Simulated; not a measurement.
# HoCo3Si2, a composed functional +U: a self-consistent calculation at fixed positions

Program: an electronic-structure code (development build), plane waves with its own PAW datasets. The cell is a known structure type with other elements put in, then strained and with its atoms displaced. It was generated, and needn't be a real material.

## Input

Lengths are in Å, energies in eV and positions fractional. Keys for the starting density, mixing and convergence are left out.

```yaml
crystal:
  lattice:
    - [5.454797, -0.026785, -0.020591]
    - [-2.750595, 4.755854, 0.024141]
    - [-0.012405, 0.009631, 3.292654]
  atoms:
    - { symbol: Ho, position: [0.961467, 0.004478, 0.955322] }
    - { symbol: Co, position: [0.493759, 0.030011, 0.607238] }
    - { symbol: Co, position: [0.53779, 0.521093, 0.494253] }
    - { symbol: Co, position: [0.023772, 0.564818, 0.517197] }
    - { symbol: Si, position: [0.420817, 0.729942, 0.998516] }
    - { symbol: Si, position: [0.674454, 0.372888, 0.952348] }
kpoints:
  mp_grid: { grid: [4, 4, 6], shift: [0.0, 0.5, 0.0] }
magnetization:
  spin_polarized: false
scf:
  occupations: { method: fermi_dirac }
hamiltonian:
  pseudopotentials: { kind: paw }
  xc:
    exchange: { pbe: { weight: 1.0, kappa: 1.298, mu: 0.1341 } }
    correlation: lyp
  hubbard:
    projectors: all-electron-ortho-atomic
    sites:
      - { species: Co, l: d, u_eff: 5.53 }
      - { species: Ho, l: f, u_eff: 3.95 }
basis:
  ecutwfc: 420
```

## Result

- Free energy: -27716.7265 eV per cell, -4619.4544 eV per atom (its zero depends on the PAW datasets)
- Energy extrapolated to zero smearing: -27716.6312 eV per cell
- Valence electrons: 80
- k-points at the start of the run: 48
- Spin: not polarised

Electrons near each atom are the smooth valence density's integral over a sphere (radii in Å: Ho 1.40, Co 1.39, Si 1.40). The spheres may overlap, only waves up to 11 Å⁻¹ are summed, and the values aren't ionic charges.

| Atom | Electrons |
|---|---|
| Ho 1 | 18.99 |
| Co 2 | 17.50 |
| Co 3 | 17.49 |
| Co 4 | 16.97 |
| Si 5 | 4.21 |
| Si 6 | 4.56 |

Eigenvalues of the Hubbard occupation matrices (for one spin):

- Ho 1 4f: 0.01 0.29 0.99 1.00 1.00 1.00 1.00
- Co 2 3d: 0.72 0.80 0.82 0.88 0.91
- Co 3 3d: 0.70 0.78 0.83 0.90 0.92
- Co 4 3d: 0.66 0.80 0.81 0.91 0.92

Long-wave Fourier components of the smooth valence density, as its integral over the cell times exp(-iG·r), in electrons:

| h k l | d, Å | Re | Im |
|---|---|---|---|
| 1 -1 0 | 4.748 | 0.61 | -4.31 |
| 0 1 0 | 4.742 | 1.18 | 5.34 |
| 1 0 0 | 4.708 | -1.41 | 5.85 |
| 0 0 1 | 3.292 | -20.3 | 13.9 |
| 1 -2 0 | 2.747 | -0.15 | 6.52 |
| 2 -1 0 | 2.727 | 0.57 | 11.7 |
| 1 1 0 | 2.724 | 2.46 | 5.63 |
| 1 -1 -1 | 2.718 | 18.6 | 15.6 |
| 0 1 1 | 2.712 | 26.5 | 5.35 |
| 1 0 -1 | 2.703 | 20.4 | 5.10 |
| 0 1 -1 | 2.697 | 23.9 | -14.6 |
| 1 -1 1 | 2.694 | 21.1 | 3.86 |
| 1 0 1 | 2.694 | 19.4 | -0.13 |
| 2 -2 0 | 2.374 | 39.3 | 13.7 |

This state isn't known to be the ground state.
